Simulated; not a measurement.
# NiZnGa, r2SCAN: a self-consistent calculation at fixed positions

Program: an electronic-structure code (development build), plane waves with its own PAW datasets. The cell is a known structure type with other elements put in, then strained and with its atoms displaced. It was generated, and needn't be a real material.

## Input

Lengths are in Å, energies in eV and positions fractional. Keys for the starting density, mixing and convergence are left out.

```yaml
crystal:
  lattice:
    - [0.001609, 2.817846, 2.823039]
    - [2.817421, 0.00186, 2.822788]
    - [2.819617, 2.81979, -0.000335]
  atoms:
    - { symbol: Ni, position: [0.071608, 0.975322, 0.953594] }
    - { symbol: Zn, position: [0.190818, 0.199327, 0.334691] }
    - { symbol: Ga, position: [0.687355, 0.722906, 0.801191] }
kpoints:
  mp_grid: { grid: [6, 6, 6], shift: [0.5, 0.5, 0.0] }
magnetization:
  spin_polarized: false
scf:
  occupations: { method: fermi_dirac, width: 0.0121 }
  lower_state_search: "off"
hamiltonian:
  pseudopotentials: { kind: paw }
  xc: r2scan
basis:
  ecutwfc: 500
```

## Result

- Free energy: -12960.3339 eV per cell, -4320.1113 eV per atom (its zero depends on the PAW datasets)
- Energy extrapolated to zero smearing: -12960.3336 eV per cell
- Valence electrons: 43
- k-points at the start of the run: 108
- Spin: not polarised

Electrons near each atom are the smooth valence density's integral over a sphere (radii in Å: Ni 1.38, Zn 1.40, Ga 1.40). The spheres may overlap, only waves up to 11 Å⁻¹ are summed, and the values aren't ionic charges.

| Atom | Electrons |
|---|---|
| Ni 1 | 18.25 |
| Zn 2 | 11.63 |
| Ga 3 | 12.38 |

Long-wave Fourier components of the smooth valence density, as its integral over the cell times exp(-iG·r), in electrons:

| h k l | d, Å | Re | Im |
|---|---|---|---|
| 0 0 1 | 3.257 | 12.1 | 5.57 |
| 1 1 1 | 3.257 | 15.1 | -0.57 |
| 1 0 0 | 3.255 | 12.3 | -5.73 |
| 0 1 0 | 3.254 | 15.2 | 3.15 |
| 1 1 0 | 2.823 | -0.99 | -13.8 |
| 1 0 1 | 2.818 | -3.67 | -1.43 |
| 0 1 1 | 2.818 | -4.67 | 8.84 |
| 1 0 -1 | 1.994 | 16.8 | 2.47 |
| 0 1 -1 | 1.994 | 20.6 | 6.62 |
| 2 1 1 | 1.994 | 20.4 | 2.73 |
| 1 2 1 | 1.994 | 22.3 | 7.28 |
| 1 1 2 | 1.994 | 22.8 | 0.10 |
| 1 -1 0 | 1.991 | 21.6 | -4.07 |
| 1 1 -1 | 1.702 | 7.97 | -3.10 |

This state isn't known to be the ground state.
